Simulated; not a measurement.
# MnSc, PBE: a self-consistent calculation at fixed positions

Program: an electronic-structure code (development build), plane waves with its own PAW datasets. The cell is a known structure type with other elements put in, then strained and with its atoms displaced. It was generated, and needn't be a real material.

## Input

Lengths are in Å, energies in eV and positions fractional. Keys for the starting density, mixing and convergence are left out.

```yaml
crystal:
  lattice:
    - [0.039764, 2.58869, 2.550265]
    - [2.534486, 0.015561, 2.574468]
    - [2.506816, 2.585222, 0.043231]
  atoms:
    - { symbol: Mn, position: [0.513536, 0.461555, 0.504503] }
    - { symbol: Sc, position: [0.009527, 0.998271, 0.991302] }
kpoints:
  mp_grid: { grid: [6, 6, 6], shift: [0.0, 0.0, 0.5] }
magnetization:
  spin_polarized: false
scf:
  occupations: { method: fermi_dirac, width: 0.0499 }
  lower_state_search: "off"
hamiltonian:
  pseudopotentials: { kind: paw }
  xc: pbe
basis:
  ecutwfc: 420
```

## Result

- Free energy: -6032.5982 eV per cell, -3016.2991 eV per atom (its zero depends on the PAW datasets)
- Energy extrapolated to zero smearing: -6032.5808 eV per cell
- Valence electrons: 26
- k-points at the start of the run: 108
- Spin: not polarised

Electrons near each atom are the smooth valence density's integral over a sphere (radii in Å: Mn 1.40, Sc 1.40). The spheres may overlap, only waves up to 11 Å⁻¹ are summed, and the values aren't ionic charges.

| Atom | Electrons |
|---|---|
| Mn 1 | 14.63 |
| Sc 2 | 10.00 |

Long-wave Fourier components of the smooth valence density, as its integral over the cell times exp(-iG·r), in electrons:

| h k l | d, Å | Re | Im |
|---|---|---|---|
| 1 1 1 | 2.971 | -3.96 | -1.29 |
| 0 1 0 | 2.947 | -3.74 | -2.40 |
| 1 0 0 | 2.908 | -4.00 | 0.50 |
| 0 0 1 | 2.903 | -4.04 | 0.63 |
| 1 0 1 | 2.579 | 14.9 | -1.09 |
| 1 1 0 | 2.540 | 14.6 | 1.19 |
| 0 1 1 | 2.500 | 14.3 | 2.29 |
| 2 1 1 | 1.816 | 10.3 | 0.10 |
| 1 2 1 | 1.806 | 9.77 | 2.49 |
| 0 1 -1 | 1.803 | 10.0 | 1.65 |
| 1 1 2 | 1.799 | 10.2 | 0.88 |
| 1 -1 0 | 1.791 | 9.78 | -2.39 |
| 1 0 -1 | 1.758 | 9.86 | -0.75 |
| 2 1 2 | 1.558 | -2.92 | -0.10 |

This state isn't known to be the ground state.
